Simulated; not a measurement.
# Fe2Si, LDA: a self-consistent calculation at fixed positions

Program: an electronic-structure code (development build), plane waves with its own PAW datasets. The cell is a known structure type with other elements put in, at an estimated volume. It was generated, and needn't be a real material.

## Input

Lengths are in Å, energies in eV and positions fractional. Keys for the starting density, mixing and convergence are left out.

```yaml
crystal:
  lattice:
    - [2.58862741, 0.0, 0.0]
    - [-1.2943137, 2.2418171, 0.0]
    - [0.0, 0.0, 6.34068752]
  atoms:
    - { symbol: Fe, position: [0.0, 0.0, 0.0], spin: 3.57, spin_axis: [0.10238, -0.50908, 0.85461] }
    - { symbol: Fe, position: [0.333333333, 0.666666667, 0.333333333], spin: 3.57, spin_axis: [-0.19661, -0.48647, -0.85129] }
    - { symbol: Si, position: [0.666666667, 0.333333333, 0.666666667] }
kpoints:
  mp_grid: { grid: [8, 8, 3], shift: [0.0, 0.0, 0.0] }
magnetization:
  noncollinear: true
  spin_orbit: false
scf:
  occupations: { method: gaussian, width: 0.158 }
hamiltonian:
  pseudopotentials: { kind: paw }
  xc: lda
basis:
  ecutwfc: 420
```

## Result

The moments were held by a constraint that the input above leaves out: spin_locking {"lock_directions": true}.

- Free energy: -9448.4083 eV per cell, -3149.4694 eV per atom (its zero depends on the PAW datasets)
- Energy extrapolated to zero smearing: -9448.3861 eV per cell
- Valence electrons: 36
- k-points at the start of the run: 25
- Spin: spinor wavefunctions
- Total spin moment of the cell: about (-0.2, -1.7, 0.0) μB

Electrons near each atom are the smooth valence density's integral over a sphere (radii in Å: Fe 1.40, Si 1.40). The spheres may overlap, only waves up to 11 Å⁻¹ are summed, and the values aren't ionic charges. The spin moments are the program's own, under a smooth weight round each atom that overlaps its neighbours', so an atom can show some of a neighbour's spin and they needn't add up to the total.

| Atom | Electrons | Spin moment (x, y, z), μB |
|---|---|---|
| Fe 1 | 15.89 | 0.18, -0.89, 1.49 |
| Fe 2 | 15.89 | -0.34, -0.85, -1.48 |
| Si 3 | 3.69 | 0.00, 0.04, 0.00 |

Long-wave Fourier components of the smooth valence density, as its integral over the cell times exp(-iG·r), in electrons:

| h k l | d, Å | Re | Im |
|---|---|---|---|
| 0 0 1 | 6.341 | 5.86 | -10.2 |
| 0 0 2 | 3.170 | 5.30 | 9.18 |
| 0 1 0 | 2.242 | 4.51 | 7.81 |
| 1 0 0 | 2.242 | 4.51 | -7.81 |
| 1 -1 0 | 2.242 | 4.51 | 7.81 |
| 0 1 1 | 2.114 | 17.7 | 0.00 |
| 0 1 -1 | 2.114 | 4.34 | -7.52 |
| 1 0 1 | 2.114 | 4.34 | 7.52 |
| 1 0 -1 | 2.114 | 17.7 | 0.00 |
| 1 -1 1 | 2.114 | 17.7 | 0.00 |
| 1 -1 -1 | 2.114 | 4.34 | -7.52 |
| 0 0 3 | 2.114 | 17.7 | 0.00 |
| 0 1 2 | 1.830 | 3.83 | -6.64 |
| 0 1 -2 | 1.830 | 15.1 | 0.00 |
